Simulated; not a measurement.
# BaSi2O5Cu, PBE +U: a self-consistent calculation at fixed positions

Program: an electronic-structure code (development build), plane waves with its own PAW datasets. The cell is a known structure type with other elements put in, then strained and with its atoms displaced. It was generated, and needn't be a real material.

## Input

Lengths are in Å, energies in eV and positions fractional. Keys for the starting density, mixing and convergence are left out.

```yaml
crystal:
  lattice:
    - [3.441515, 4.861997, 0.014071]
    - [3.454641, -4.871285, -0.012431]
    - [0.45066, -0.012025, -4.20122]
  atoms:
    - { symbol: Ba, position: [0.006723, 0.002697, 0.999138], spin: 0.6 }
    - { symbol: Si, position: [0.475228, 0.875081, 0.594623], spin: 0.6 }
    - { symbol: Si, position: [0.122993, 0.511559, 0.394433], spin: 0.6 }
    - { symbol: O, position: [0.257673, 0.778198, 0.483991], spin: 0.6 }
    - { symbol: O, position: [0.536138, 0.093188, 0.749121], spin: 0.6 }
    - { symbol: O, position: [0.906866, 0.46463, 0.245005], spin: 0.6 }
    - { symbol: O, position: [0.657321, 0.754977, 0.531219], spin: 0.6 }
    - { symbol: O, position: [0.214727, 0.328376, 0.465679], spin: 0.6 }
    - { symbol: Cu, position: [0.581765, 0.421683, 0.515842], spin: 0.17 }
kpoints:
  mp_grid: { grid: [3, 3, 4], shift: [0.5, 0.0, 0.0] }
magnetization:
  spin_polarized: true
scf:
  occupations: { method: fermi_dirac, width: 0.0119 }
  lower_state_search: "off"
hamiltonian:
  pseudopotentials: { kind: paw }
  xc: pbe
  hubbard:
    projectors: all-electron-ortho-atomic
    sites: [{ species: Cu, l: d, u_eff: 5.28 }]
total_charge: -2
basis:
  ecutwfc: 420
```

## Result

- Free energy: -16663.2759 eV per cell, -1851.4751 eV per atom (its zero depends on the PAW datasets)
- Valence electrons: 69
- Spin: collinear
- Total spin moment of the cell: about 0.8 μB

Electrons near each atom are the smooth valence density's integral over a sphere (radii in Å: Ba 1.40, Si 1.40, O 0.95, Cu 1.40). The spheres may overlap, only waves up to 11 Å⁻¹ are summed, and the values aren't ionic charges. The spin moments are the program's own, from other spheres that don't overlap.

| Atom | Electrons | Spin moment, μB |
|---|---|---|
| Ba 1 | 7.49 | 0.12 |
| Si 2 | 9.48 | 0.00 |
| Si 3 | 8.80 | 0.01 |
| O 4 | 6.26 | 0.01 |
| O 5 | 5.97 | 0.01 |
| O 6 | 5.99 | 0.02 |
| O 7 | 5.95 | 0.01 |
| O 8 | 6.04 | 0.02 |
| Cu 9 | 18.93 | 0.01 |

Eigenvalues of the Hubbard occupation matrices (spin up; spin down):

- Cu 9 3d: 0.98 0.99 0.99 0.99 1.00; 0.98 0.99 0.99 0.99 1.00

Long-wave Fourier components of the smooth valence density, as its integral over the cell times exp(-iG·r), in electrons:

| h k l | d, Å | Re | Im |
|---|---|---|---|
| 0 1 0 | 5.611 | -11.6 | -4.51 |
| 1 0 0 | 5.600 | -11.9 | 4.06 |
| 1 -1 0 | 4.867 | 4.63 | -9.35 |
| 0 0 1 | 4.201 | -29.1 | 0.98 |
| 0 1 1 | 3.519 | 19.7 | 10.6 |
| 1 0 1 | 3.505 | 18.2 | -13.8 |
| 1 1 0 | 3.429 | 7.11 | -3.01 |
| 1 0 -1 | 3.233 | 20.9 | 10.3 |
| 0 1 -1 | 3.226 | 17.8 | -7.64 |
| 1 -1 -1 | 3.189 | -6.98 | 5.07 |
| 1 -1 1 | 3.172 | -4.21 | 7.57 |
| 1 -2 0 | 2.935 | 1.87 | 14.1 |
| 2 -1 0 | 2.930 | 4.27 | 15.1 |
| 1 1 1 | 2.807 | -11.6 | 3.46 |

This state isn't known to be the ground state.
